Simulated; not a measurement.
# Bi2SbInO4, r2SCAN: a self-consistent calculation at fixed positions

Program: an electronic-structure code (development build), plane waves with its own PAW datasets. The cell is a known structure type with other elements put in, then strained and with its atoms displaced. It was generated, and needn't be a real material.

## Input

Lengths are in Å, energies in eV and positions fractional. Keys for the starting density, mixing and convergence are left out.

```yaml
crystal:
  lattice:
    - [3.704229, -0.020846, -0.003153]
    - [-0.020846, 3.720108, 0.011601]
    - [-0.007652, 0.028159, 9.018287]
  atoms:
    - { symbol: Bi, position: [0.508021, 0.515544, 0.736874] }
    - { symbol: Bi, position: [0.48802, 0.520893, 0.260897] }
    - { symbol: Sb, position: [0.997545, 0.992885, 0.004808] }
    - { symbol: In, position: [0.995833, 0.988351, 0.497481] }
    - { symbol: O, position: [0.523616, 0.995734, 0.847749] }
    - { symbol: O, position: [0.995594, 0.474024, 0.84986] }
    - { symbol: O, position: [0.487919, 0.002269, 0.142211] }
    - { symbol: O, position: [0.024537, 0.497131, 0.148936] }
kpoints:
  mp_grid: { grid: [5, 5, 2], shift: [0.5, 0.5, 0.5] }
magnetization:
  spin_polarized: false
scf:
  occupations: { method: fermi_dirac }
  lower_state_search: "off"
hamiltonian:
  pseudopotentials: { kind: paw }
  xc: r2scan
basis:
  ecutwfc: 500
```

## Result

- Free energy: -39200.8089 eV per cell, -4900.1011 eV per atom (its zero depends on the PAW datasets)
- Energy extrapolated to zero smearing: -39200.7407 eV per cell
- Valence electrons: 82
- k-points at the start of the run: 25
- Spin: not polarised

Electrons near each atom are the smooth valence density's integral over a sphere (radii in Å: Bi 1.40, Sb 1.40, In 1.40, O 0.95). The spheres may overlap, only waves up to 11 Å⁻¹ are summed, and the values aren't ionic charges.

| Atom | Electrons |
|---|---|
| Bi 1 | 13.06 |
| Bi 2 | 13.08 |
| Sb 3 | 13.12 |
| In 4 | 11.42 |
| O 5 | 5.83 |
| O 6 | 5.82 |
| O 7 | 5.84 |
| O 8 | 5.86 |

Long-wave Fourier components of the smooth valence density, as its integral over the cell times exp(-iG·r), in electrons:

| h k l | d, Å | Re | Im |
|---|---|---|---|
| 0 0 1 | 9.018 | 13.6 | -0.36 |
| 0 0 2 | 4.509 | -6.29 | -0.83 |
| 0 1 0 | 3.720 | 0.34 | 2.44 |
| 1 0 0 | 3.704 | 0.23 | -0.11 |
| 0 1 1 | 3.446 | 3.71 | -1.03 |
| 0 1 -1 | 3.431 | 2.26 | -0.59 |
| 1 0 -1 | 3.428 | 5.39 | 0.24 |
| 1 0 1 | 3.424 | 0.05 | -0.76 |
| 0 0 3 | 3.006 | -12.0 | -1.96 |
| 0 1 2 | 2.878 | 31.2 | -0.63 |
| 1 0 -2 | 2.865 | 31.7 | 0.34 |
| 0 1 -2 | 2.861 | 30.2 | -0.39 |
| 1 0 2 | 2.860 | 28.6 | 0.64 |
| 1 -1 0 | 2.640 | 11.6 | 2.75 |

This state isn't known to be the ground state.
